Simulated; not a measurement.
# MnV, r2SCAN: a self-consistent calculation at fixed positions

Program: an electronic-structure code (development build), plane waves with its own PAW datasets. The cell is a slab in vacuum. It was generated, and needn't be a real material.

## Input

Lengths are in Å, energies in eV and positions fractional. Keys for the starting density, mixing and convergence are left out.

```yaml
crystal:
  lattice:
    - [2.995568, 0.0, 0.0]
    - [-0.052493, -2.996489, 0.0]
    - [0.0, 0.0, 15.174356]
  atoms:
    - { symbol: Mn, position: [0.01791, 0.023592, 0.143706] }
    - { symbol: V, position: [0.510397, 0.549118, 0.055905] }
kpoints:
  mp_grid: { grid: [6, 6, 1], shift: [0.0, 0.0, 0.0] }
magnetization:
  spin_polarized: false
scf:
  occupations: { method: fermi_dirac, width: 0.0109 }
  lower_state_search: "off"
hamiltonian:
  pseudopotentials: { kind: paw }
  xc: r2scan
basis:
  ecutwfc: 500
```

## Result

- Free energy: -6817.0157 eV per cell, -3408.5079 eV per atom (its zero depends on the PAW datasets)
- Energy extrapolated to zero smearing: -6817.0149 eV per cell
- Valence electrons: 28
- k-points at the start of the run: 20
- Spin: not polarised

Electrons near each atom are the smooth valence density's integral over a sphere (radii in Å: Mn 1.40, V 1.40). The spheres may overlap, only waves up to 11 Å⁻¹ are summed, and the values aren't ionic charges.

| Atom | Electrons |
|---|---|
| Mn 1 | 14.42 |
| V 2 | 12.04 |

Long-wave Fourier components of the smooth valence density, as its integral over the cell times exp(-iG·r), in electrons:

| h k l | d, Å | Re | Im |
|---|---|---|---|
| 0 0 1 | 15.174 | 21.1 | -16.0 |
| 0 0 2 | 7.587 | 5.85 | -21.5 |
| 0 0 3 | 5.058 | -6.56 | -15.1 |
| 0 0 4 | 3.794 | -9.23 | -4.35 |
| 0 0 5 | 3.035 | -3.99 | 2.04 |
| 0 1 0 | 2.997 | 2.40 | 0.98 |
| 1 0 0 | 2.995 | 2.07 | -0.63 |
| 0 1 1 | 2.940 | -1.17 | -3.77 |
| 0 1 -1 | 2.940 | -0.59 | 6.50 |
| 1 0 1 | 2.938 | -1.91 | -5.26 |
| 1 0 -1 | 2.938 | -0.49 | 4.81 |
| 0 1 2 | 2.787 | -7.53 | -2.54 |
| 0 1 -2 | 2.787 | -7.84 | 6.73 |
| 1 0 2 | 2.786 | -8.71 | -3.82 |

This state isn't known to be the ground state.
